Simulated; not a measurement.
# Al2O2Cl2Tl3Mg3, a composed functional: a self-consistent calculation at fixed positions

Program: an electronic-structure code (development build), plane waves with its own PAW datasets. The cell is a stack of two films. It was generated, and needn't be a real material.

## Input

Lengths are in Å, energies in eV and positions fractional. Keys for the starting density, mixing and convergence are left out.

```yaml
crystal:
  lattice:
    - [3.684132, 0.001536, -0.000656]
    - [-0.001539, -3.690994, -0.001615]
    - [-0.003498, 0.008606, 19.679692]
  atoms:
    - { symbol: Al, position: [0.16668, 0.001736, 0.101429] }
    - { symbol: Al, position: [0.639413, 0.46473, 0.04606] }
    - { symbol: O, position: [0.614534, 0.928606, 0.052292] }
    - { symbol: O, position: [0.178272, 0.482976, 0.099007] }
    - { symbol: Cl, position: [0.696137, 0.980047, 0.182459] }
    - { symbol: Cl, position: [0.129301, 0.547849, 0.361605] }
    - { symbol: Tl, position: [0.871333, 0.991271, 0.542951] }
    - { symbol: Tl, position: [0.887544, 0.965898, 0.746889] }
    - { symbol: Tl, position: [0.872248, 0.905756, 0.932359] }
    - { symbol: Mg, position: [0.429805, 0.432798, 0.459091] }
    - { symbol: Mg, position: [0.39771, 0.380698, 0.639995] }
    - { symbol: Mg, position: [0.374564, 0.492433, 0.827448] }
kpoints:
  mp_grid: { grid: [5, 5, 1], shift: [0.0, 0.5, 0.0] }
magnetization:
  spin_polarized: false
scf:
  occupations: { method: gaussian, width: 0.0194 }
  lower_state_search: "off"
hamiltonian:
  pseudopotentials: { kind: paw }
  xc: { exchange: { rpbe: 0.45, slater: 0.55 }, correlation: lyp }
basis:
  ecutwfc: 420
```

## Result

- Free energy: -43643.8576 eV per cell, -3636.9881 eV per atom (its zero depends on the PAW datasets)
- Energy extrapolated to zero smearing: -43643.8567 eV per cell
- Valence electrons: 101
- k-points at the start of the run: 13
- Spin: not polarised

Electrons near each atom are the smooth valence density's integral over a sphere (radii in Å: Al 1.40, O 0.95, Cl 1.28, Tl 1.40, Mg 1.40). The spheres may overlap, only waves up to 11 Å⁻¹ are summed, and the values aren't ionic charges.

| Atom | Electrons |
|---|---|
| Al 1 | 3.19 |
| Al 2 | 3.08 |
| O 3 | 5.87 |
| O 4 | 5.80 |
| Cl 5 | 6.23 |
| Cl 6 | 6.16 |
| Tl 7 | 11.36 |
| Tl 8 | 11.35 |
| Tl 9 | 11.32 |
| Mg 10 | 8.95 |
| Mg 11 | 8.77 |
| Mg 12 | 8.82 |

Long-wave Fourier components of the smooth valence density, as its integral over the cell times exp(-iG·r), in electrons:

| h k l | d, Å | Re | Im |
|---|---|---|---|
| 0 0 1 | 19.680 | 1.76 | 15.7 |
| 0 0 2 | 9.840 | 11.2 | -5.59 |
| 0 0 3 | 6.560 | -9.59 | -10.0 |
| 0 0 4 | 4.920 | -2.52 | -2.79 |
| 0 0 5 | 3.936 | -2.63 | 4.82 |
| 0 1 0 | 3.691 | 2.81 | 1.43 |
| 1 0 0 | 3.684 | -0.57 | 3.97 |
| 0 1 -1 | 3.628 | 7.80 | 6.39 |
| 0 1 1 | 3.627 | 10.9 | 15.0 |
| 1 0 -1 | 3.622 | 5.50 | 5.05 |
| 1 0 1 | 3.621 | 0.67 | 7.77 |
| 0 1 -2 | 3.457 | 8.48 | 9.95 |
| 0 1 2 | 3.455 | -4.32 | -8.14 |
| 1 0 -2 | 3.451 | -5.49 | 0.53 |

This state isn't known to be the ground state.
